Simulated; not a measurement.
# Ge8Li4Ca4, PBE: a self-consistent calculation at fixed positions

Program: an electronic-structure code (development build), plane waves with its own PAW datasets. The cell is strained, with displaced atoms. It was generated, and needn't be a real material.

## Input

Lengths are in Å, energies in eV and positions fractional. Keys for the starting density, mixing and convergence are left out.

```yaml
crystal:
  lattice:
    - [8.221217, -0.027916, 0.054953]
    - [-0.013595, 4.01184, 0.003823]
    - [0.073339, 0.010477, 10.916409]
  atoms:
    - { symbol: Ge, position: [0.672109, 0.235356, 0.687289] }
    - { symbol: Ge, position: [0.855073, 0.746842, 0.165569] }
    - { symbol: Ge, position: [0.169869, 0.192518, 0.823223] }
    - { symbol: Ge, position: [0.3417, 0.751517, 0.312193] }
    - { symbol: Li, position: [0.003817, 0.241873, 0.607712] }
    - { symbol: Li, position: [0.503885, 0.73341, 0.102953] }
    - { symbol: Li, position: [0.49503, 0.239935, 0.875278] }
    - { symbol: Li, position: [0.994442, 0.732509, 0.374861] }
    - { symbol: Ge, position: [0.228656, 0.254697, 0.432154] }
    - { symbol: Ge, position: [0.292433, 0.747921, 0.944124] }
    - { symbol: Ge, position: [0.71042, 0.21699, 0.056068] }
    - { symbol: Ge, position: [0.770975, 0.727761, 0.57148] }
    - { symbol: Ca, position: [0.113326, 0.226342, 0.134203] }
    - { symbol: Ca, position: [0.369417, 0.750415, 0.643246] }
    - { symbol: Ca, position: [0.632631, 0.268586, 0.353552] }
    - { symbol: Ca, position: [0.850401, 0.728987, 0.852767] }
kpoints:
  mp_grid: { grid: [3, 5, 2], shift: [0.0, 0.0, 0.0] }
magnetization:
  spin_polarized: false
scf:
  occupations: { method: fermi_dirac }
  lower_state_search: "off"
hamiltonian:
  pseudopotentials: { kind: paw }
  xc: pbe
basis:
  ecutwfc: 420
```

## Result

- Free energy: -42453.5166 eV per cell, -2653.3448 eV per atom (its zero depends on the PAW datasets)
- Energy extrapolated to zero smearing: -42453.4260 eV per cell
- Valence electrons: 164
- k-points at the start of the run: 16
- Spin: not polarised

Electrons near each atom are the smooth valence density's integral over a sphere (radii in Å: Ge 1.40, Li 1.40, Ca 1.40). The spheres may overlap, only waves up to 11 Å⁻¹ are summed, and the values aren't ionic charges.

| Atom | Electrons |
|---|---|
| Ge 1 | 12.98 |
| Ge 2 | 12.92 |
| Ge 3 | 12.90 |
| Ge 4 | 12.89 |
| Li 5 | 2.67 |
| Li 6 | 2.82 |
| Li 7 | 2.86 |
| Li 8 | 2.67 |
| Ge 9 | 12.90 |
| Ge 10 | 12.89 |
| Ge 11 | 12.89 |
| Ge 12 | 12.95 |
| Ca 13 | 8.40 |
| Ca 14 | 8.39 |
| Ca 15 | 8.37 |
| Ca 16 | 8.44 |

Long-wave Fourier components of the smooth valence density, as its integral over the cell times exp(-iG·r), in electrons:

| h k l | d, Å | Re | Im |
|---|---|---|---|
| 0 0 1 | 10.916 | 3.86 | 1.13 |
| 1 0 0 | 8.220 | -2.22 | 0.97 |
| 1 0 1 | 6.609 | 5.74 | -1.14 |
| 1 0 -1 | 6.525 | 12.5 | 2.21 |
| 0 0 2 | 5.458 | -2.20 | -1.58 |
| 1 0 2 | 4.575 | 41.3 | -4.14 |
| 1 0 -2 | 4.519 | -42.3 | 3.47 |
| 2 0 0 | 4.110 | -54.4 | 2.50 |
| 0 1 0 | 4.012 | 4.27 | 0.93 |
| 2 0 1 | 3.864 | 9.83 | -6.16 |
| 2 0 -1 | 3.830 | -6.84 | 7.44 |
| 0 1 1 | 3.768 | 12.7 | 4.02 |
| 0 1 -1 | 3.763 | -1.95 | -1.60 |
| 0 0 3 | 3.639 | 4.28 | -3.14 |

This state isn't known to be the ground state.
